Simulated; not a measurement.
# Ge6Mn6Er, r2SCAN: a self-consistent calculation at fixed positions

Program: an electronic-structure code (development build), plane waves with its own PAW datasets. The cell is a known structure type with other elements put in, then strained and with its atoms displaced. It was generated, and needn't be a real material.

## Input

Lengths are in Å, energies in eV and positions fractional. Keys for the starting density, mixing and convergence are left out.

```yaml
crystal:
  lattice:
    - [5.360528, -0.095961, 0.090543]
    - [-2.763369, 4.723068, -0.137956]
    - [0.141683, -0.16747, 8.425319]
  atoms:
    - { symbol: Ge, position: [0.011255, 0.000913, 0.152744] }
    - { symbol: Ge, position: [0.990957, 0.982552, 0.813056] }
    - { symbol: Mn, position: [0.506599, 0.979648, 0.247862] }
    - { symbol: Mn, position: [0.486765, 0.519075, 0.259313] }
    - { symbol: Mn, position: [0.032368, 0.555645, 0.282186] }
    - { symbol: Mn, position: [0.962808, 0.512988, 0.770236] }
    - { symbol: Mn, position: [0.438705, 0.456706, 0.775204] }
    - { symbol: Mn, position: [0.414124, 0.925291, 0.755167] }
    - { symbol: Er, position: [0.008636, 0.98032, 0.477899] }
    - { symbol: Ge, position: [0.322515, 0.625096, 0.022801] }
    - { symbol: Ge, position: [0.63155, 0.308002, 0.979122] }
    - { symbol: Ge, position: [0.364629, 0.654938, 0.529756] }
    - { symbol: Ge, position: [0.662134, 0.282371, 0.493204] }
kpoints:
  mp_grid: { grid: [4, 4, 2], shift: [0.0, 0.0, 0.0] }
magnetization:
  spin_polarized: false
scf:
  occupations: { method: fermi_dirac }
  lower_state_search: standard
hamiltonian:
  pseudopotentials: { kind: paw }
  xc: r2scan
basis:
  ecutwfc: 500
```

## Result

- Free energy: -61332.9636 eV per cell, -4717.9203 eV per atom (its zero depends on the PAW datasets)
- Energy extrapolated to zero smearing: -61332.5002 eV per cell
- Valence electrons: 196
- k-points at the start of the run: 20
- Spin: not polarised

Electrons near each atom are the smooth valence density's integral over a sphere (radii in Å: Ge 1.40, Mn 1.40, Er 1.40). The spheres may overlap, only waves up to 11 Å⁻¹ are summed, and the values aren't ionic charges.

| Atom | Electrons |
|---|---|
| Ge 1 | 12.86 |
| Ge 2 | 13.01 |
| Mn 3 | 14.60 |
| Mn 4 | 14.56 |
| Mn 5 | 14.62 |
| Mn 6 | 14.68 |
| Mn 7 | 14.72 |
| Mn 8 | 14.77 |
| Er 9 | 20.09 |
| Ge 10 | 13.12 |
| Ge 11 | 13.03 |
| Ge 12 | 13.22 |
| Ge 13 | 13.04 |

Long-wave Fourier components of the smooth valence density, as the integral over the cell of the density times exp(-iG·r), in electrons:

| h k l | d, Å | Re | Im |
|---|---|---|---|
| 0 0 1 | 8.417 | -6.71 | 0.27 |
| 1 -1 0 | 4.717 | -4.13 | -1.22 |
| 0 1 0 | 4.670 | -5.69 | 9.95 |
| 1 0 0 | 4.578 | -8.77 | -13.3 |
| 0 0 2 | 4.208 | -23.2 | 12.5 |
| 1 -1 1 | 4.203 | 4.12 | -1.39 |
| 0 1 -1 | 4.153 | -12.7 | -0.12 |
| 1 0 1 | 4.037 | -4.70 | -2.18 |
| 1 -1 -1 | 4.033 | -7.93 | 1.15 |
| 0 1 1 | 4.018 | -5.99 | -6.74 |
| 1 0 -1 | 4.007 | -11.0 | -2.40 |
| 1 -1 2 | 3.219 | 18.0 | 0.17 |
| 0 1 -2 | 3.188 | 0.77 | -6.19 |
| 1 0 2 | 3.112 | -4.51 | 13.9 |

This state isn't known to be the ground state. Spin polarisation was switched off, and a magnetic state may lie much lower.
